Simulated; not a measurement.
# O2Be2, r2SCAN: a self-consistent calculation at fixed positions

Program: an electronic-structure code (development build), plane waves with its own PAW datasets. The cell is a crystal's, with a point defect. It was generated, and needn't be a real material.

## Input

Lengths are in Å, energies in eV and positions fractional. Keys for the starting density, mixing and convergence are left out.

```yaml
crystal:
  lattice:
    - [1.333617, 2.315003, 0.003889]
    - [-1.334101, 2.315283, -0.000466]
    - [0.007068, 0.003208, 4.339119]
  atoms:
    - { symbol: O, position: [0.352444, 0.324077, 0.002609] }
    - { symbol: Be, position: [0.689554, 0.661561, 0.483702] }
    - { symbol: Be, position: [0.343668, 0.349822, 0.378908] }
    - { symbol: O, position: [0.654575, 0.653886, 0.889512] }
kpoints:
  mp_grid: { grid: [8, 8, 4], shift: [0.5, 0.5, 0.5] }
magnetization:
  spin_polarized: false
scf:
  occupations: { method: fermi_dirac, width: 0.085 }
  lower_state_search: "off"
hamiltonian:
  pseudopotentials: { kind: paw }
  xc: r2scan
basis:
  ecutwfc: 500
```

## Result

- Free energy: -1308.9243 eV per cell, -327.2311 eV per atom (its zero depends on the PAW datasets)
- Energy extrapolated to zero smearing: -1308.9119 eV per cell
- Valence electrons: 16
- k-points at the start of the run: 128
- Spin: not polarised

Electrons near each atom are the smooth valence density's integral over a sphere (radii in Å: O 0.95, Be 1.31). The spheres may overlap, only waves up to 11 Å⁻¹ are summed, and the values aren't ionic charges.

| Atom | Electrons |
|---|---|
| O 1 | 5.71 |
| Be 2 | 3.13 |
| Be 3 | 3.50 |
| O 4 | 5.67 |

Long-wave Fourier components of the smooth valence density, as its integral over the cell times exp(-iG·r), in electrons:

| h k l | d, Å | Re | Im |
|---|---|---|---|
| 0 0 1 | 4.339 | 6.85 | 2.20 |
| 1 1 0 | 2.315 | -3.07 | -0.09 |
| 0 1 0 | 2.312 | -3.81 | -0.26 |
| 1 0 0 | 2.311 | -4.23 | 0.08 |
| 0 0 2 | 2.170 | 4.04 | 3.35 |
| 1 1 1 | 2.044 | -0.22 | -0.11 |
| 1 0 1 | 2.043 | -4.67 | -1.51 |
| 0 1 -1 | 2.042 | -0.92 | 0.23 |
| 1 1 -1 | 2.041 | -4.12 | 1.20 |
| 0 1 1 | 2.038 | -4.26 | -1.83 |
| 1 0 -1 | 2.037 | -1.41 | 0.52 |
| 1 0 2 | 1.585 | -3.00 | -2.31 |
| 1 1 2 | 1.584 | 0.96 | 0.83 |
| 0 1 -2 | 1.584 | 0.65 | -0.50 |

This state isn't known to be the ground state.
